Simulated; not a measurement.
# PtSm2Br6, PBE: a self-consistent calculation at fixed positions

Program: an electronic-structure code (development build), plane waves with its own PAW datasets. The cell is a known structure type with other elements put in, then strained and with its atoms displaced. It was generated, and needn't be a real material.

## Input

Lengths are in Å, energies in eV and positions fractional. Keys for the starting density, mixing and convergence are left out.

```yaml
crystal:
  lattice:
    - [-0.025519, 5.178381, 5.121286]
    - [4.992508, -0.053919, 5.149686]
    - [4.963389, 5.177661, -0.024799]
  atoms:
    - { symbol: Pt, position: [0.009252, 0.010662, 0.978201] }
    - { symbol: Sm, position: [0.292957, 0.250725, 0.211217] }
    - { symbol: Sm, position: [0.749239, 0.733725, 0.760696] }
    - { symbol: Br, position: [0.723832, 0.245554, 0.247232] }
    - { symbol: Br, position: [0.219693, 0.754626, 0.250489] }
    - { symbol: Br, position: [0.227518, 0.776296, 0.736757] }
    - { symbol: Br, position: [0.789715, 0.255177, 0.753973] }
    - { symbol: Br, position: [0.25531, 0.218717, 0.734879] }
    - { symbol: Br, position: [0.785012, 0.785159, 0.199202] }
kpoints:
  mp_grid: { grid: [3, 3, 3], shift: [0.0, 0.0, 0.0] }
magnetization:
  spin_polarized: false
scf:
  occupations: { method: fermi_dirac }
  lower_state_search: "off"
hamiltonian:
  pseudopotentials: { kind: paw }
  xc: pbe
basis:
  ecutwfc: 420
```

## Result

- Free energy: -45708.5684 eV per cell, -5078.7298 eV per atom (its zero depends on the PAW datasets)
- Energy extrapolated to zero smearing: -45707.6368 eV per cell
- Valence electrons: 92
- k-points at the start of the run: 14
- Spin: not polarised

Electrons near each atom are the smooth valence density's integral over a sphere (radii in Å: Pt 1.40, Sm 1.40, Br 1.40). The spheres may overlap, only waves up to 11 Å⁻¹ are summed, and the values aren't ionic charges.

| Atom | Electrons |
|---|---|
| Pt 1 | 17.55 |
| Sm 2 | 13.60 |
| Sm 3 | 13.60 |
| Br 4 | 6.14 |
| Br 5 | 6.13 |
| Br 6 | 6.22 |
| Br 7 | 6.28 |
| Br 8 | 6.24 |
| Br 9 | 6.27 |

Long-wave Fourier components of the smooth valence density, as its integral over the cell times exp(-iG·r), in electrons:

| h k l | d, Å | Re | Im |
|---|---|---|---|
| 0 1 0 | 5.945 | 17.5 | -1.20 |
| 1 0 0 | 5.903 | 15.2 | -0.65 |
| 0 0 1 | 5.900 | 20.4 | 2.69 |
| 1 1 1 | 5.863 | 21.9 | 0.23 |
| 1 0 1 | 5.205 | 0.78 | 5.74 |
| 1 1 0 | 5.148 | 1.45 | 1.82 |
| 0 1 1 | 4.990 | 0.76 | -0.61 |
| 0 1 -1 | 3.679 | 25.2 | -2.52 |
| 2 1 1 | 3.641 | 25.7 | 0.10 |
| 1 -1 0 | 3.622 | 25.1 | -6.20 |
| 1 2 1 | 3.584 | 25.5 | -1.33 |
| 1 1 2 | 3.583 | 24.8 | 4.95 |
| 1 0 -1 | 3.582 | 24.0 | -5.16 |
| 1 -1 1 | 3.141 | 13.2 | 1.87 |

This state isn't known to be the ground state.
